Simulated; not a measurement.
# SmRh3B2, LDA: a self-consistent calculation at fixed positions

Program: an electronic-structure code (development build), plane waves with its own PAW datasets. The cell is strained, with displaced atoms. It was generated, and needn't be a real material.

## Input

Lengths are in Å, energies in eV and positions fractional. Keys for the starting density, mixing and convergence are left out.

```yaml
crystal:
  lattice:
    - [5.416371, 0.043037, 0.029804]
    - [-2.670914, 4.702601, -0.03109]
    - [0.017076, -0.01071, 3.117011]
  atoms:
    - { symbol: Sm, position: [0.977157, 0.967351, 0.997143] }
    - { symbol: Rh, position: [0.48232, 0.993682, 0.467859] }
    - { symbol: Rh, position: [0.462499, 0.462098, 0.522621] }
    - { symbol: Rh, position: [0.989817, 0.48644, 0.551041] }
    - { symbol: B, position: [0.331367, 0.656955, 0.003357] }
    - { symbol: B, position: [0.679375, 0.344129, 0.002797] }
kpoints:
  mp_grid: { grid: [4, 4, 6], shift: [0.0, 0.5, 0.0] }
magnetization:
  spin_polarized: false
scf:
  occupations: { method: cold, width: 0.1513 }
  lower_state_search: "off"
hamiltonian:
  pseudopotentials: { kind: paw }
  xc: lda
basis:
  ecutwfc: 420
```

## Result

- Free energy: -27183.3042 eV per cell, -4530.5507 eV per atom (its zero depends on the PAW datasets)
- Energy extrapolated to zero smearing: -27183.2494 eV per cell
- Valence electrons: 73
- k-points at the start of the run: 48
- Spin: not polarised

Electrons near each atom are the smooth valence density's integral over a sphere (radii in Å: Sm 1.40, Rh 1.40, B 1.15). The spheres may overlap, only waves up to 11 Å⁻¹ are summed, and the values aren't ionic charges.

| Atom | Electrons |
|---|---|
| Sm 1 | 13.82 |
| Rh 2 | 16.58 |
| Rh 3 | 16.67 |
| Rh 4 | 16.70 |
| B 5 | 2.99 |
| B 6 | 3.03 |

Long-wave Fourier components of the smooth valence density, as its integral over the cell times exp(-iG·r), in electrons:

| h k l | d, Å | Re | Im |
|---|---|---|---|
| 1 0 0 | 4.731 | -3.55 | -2.12 |
| 0 1 0 | 4.724 | -4.08 | -1.45 |
| 1 -1 0 | 4.667 | -3.94 | -1.41 |
| 0 0 1 | 3.117 | -20.3 | 2.96 |
| 1 1 0 | 2.741 | -1.19 | 4.07 |
| 2 -1 0 | 2.708 | 0.18 | -0.47 |
| 1 -2 0 | 2.704 | 0.04 | -1.10 |
| 1 0 1 | 2.610 | 15.6 | 7.43 |
| 0 1 -1 | 2.610 | 14.2 | 10.1 |
| 1 -1 1 | 2.607 | 15.0 | 0.47 |
| 1 0 -1 | 2.595 | 15.7 | -0.01 |
| 0 1 1 | 2.593 | 15.3 | -1.93 |
| 1 -1 -1 | 2.576 | 15.1 | -0.34 |
| 2 0 0 | 2.365 | 29.2 | 8.63 |

This state isn't known to be the ground state.
